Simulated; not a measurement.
# GdCu2Ir, r2SCAN: a self-consistent calculation at fixed positions

Program: an electronic-structure code (development build), plane waves with its own PAW datasets. The cell is a known structure type with other elements put in, then strained and with its atoms displaced. It was generated, and needn't be a real material.

## Input

Lengths are in Å, energies in eV and positions fractional. Keys for the starting density, mixing and convergence are left out.

```yaml
crystal:
  lattice:
    - [-0.116686, 3.360482, 3.118134]
    - [3.140317, -0.014104, 3.015553]
    - [3.123588, 3.241172, 0.002624]
  atoms:
    - { symbol: Gd, position: [0.581629, 0.427281, 0.492313] }
    - { symbol: Cu, position: [0.243101, 0.241653, 0.313374] }
    - { symbol: Cu, position: [0.679239, 0.74077, 0.811919] }
    - { symbol: Ir, position: [0.980568, 0.048384, 0.91592] }
kpoints:
  mp_grid: { grid: [5, 5, 5], shift: [0.5, 0.0, 0.0] }
magnetization:
  spin_polarized: false
scf:
  occupations: { method: fermi_dirac, width: 0.0139 }
  lower_state_search: standard
hamiltonian:
  pseudopotentials: { kind: paw }
  xc: r2scan
basis:
  ecutwfc: 500
```

## Result

- Free energy: -34548.2527 eV per cell, -8637.0632 eV per atom (its zero depends on the PAW datasets)
- Valence electrons: 73
- Spin: not polarised

Electrons near each atom are the smooth valence density's integral over a sphere (radii in Å: Gd 1.40, Cu 1.40, Ir 1.40). The spheres may overlap, only waves up to 11 Å⁻¹ are summed, and the values aren't ionic charges.

| Atom | Electrons |
|---|---|
| Gd 1 | 16.22 |
| Cu 2 | 19.01 |
| Cu 3 | 18.80 |
| Ir 4 | 16.16 |

Long-wave Fourier components of the smooth valence density, as its integral over the cell times exp(-iG·r), in electrons:

| h k l | d, Å | Re | Im |
|---|---|---|---|
| 1 0 0 | 3.805 | -5.06 | 6.13 |
| 0 1 0 | 3.642 | 0.20 | -8.97 |
| 0 0 1 | 3.626 | -2.15 | 5.44 |
| 1 1 1 | 3.626 | 5.35 | 3.49 |
| 1 0 1 | 3.304 | -10.6 | 6.00 |
| 0 1 1 | 3.187 | -8.23 | 17.7 |
| 1 1 0 | 3.063 | -6.81 | -11.0 |
| 1 -1 0 | 2.342 | 35.8 | 1.01 |
| 2 1 1 | 2.283 | 35.9 | 2.70 |
| 1 1 2 | 2.249 | 33.5 | -5.75 |
| 1 0 -1 | 2.244 | 32.4 | 7.63 |
| 0 1 -1 | 2.211 | 33.5 | 8.68 |
| 1 2 1 | 2.175 | 36.9 | 2.56 |
| 2 0 1 | 2.019 | 9.34 | 10.4 |

This state isn't known to be the ground state.
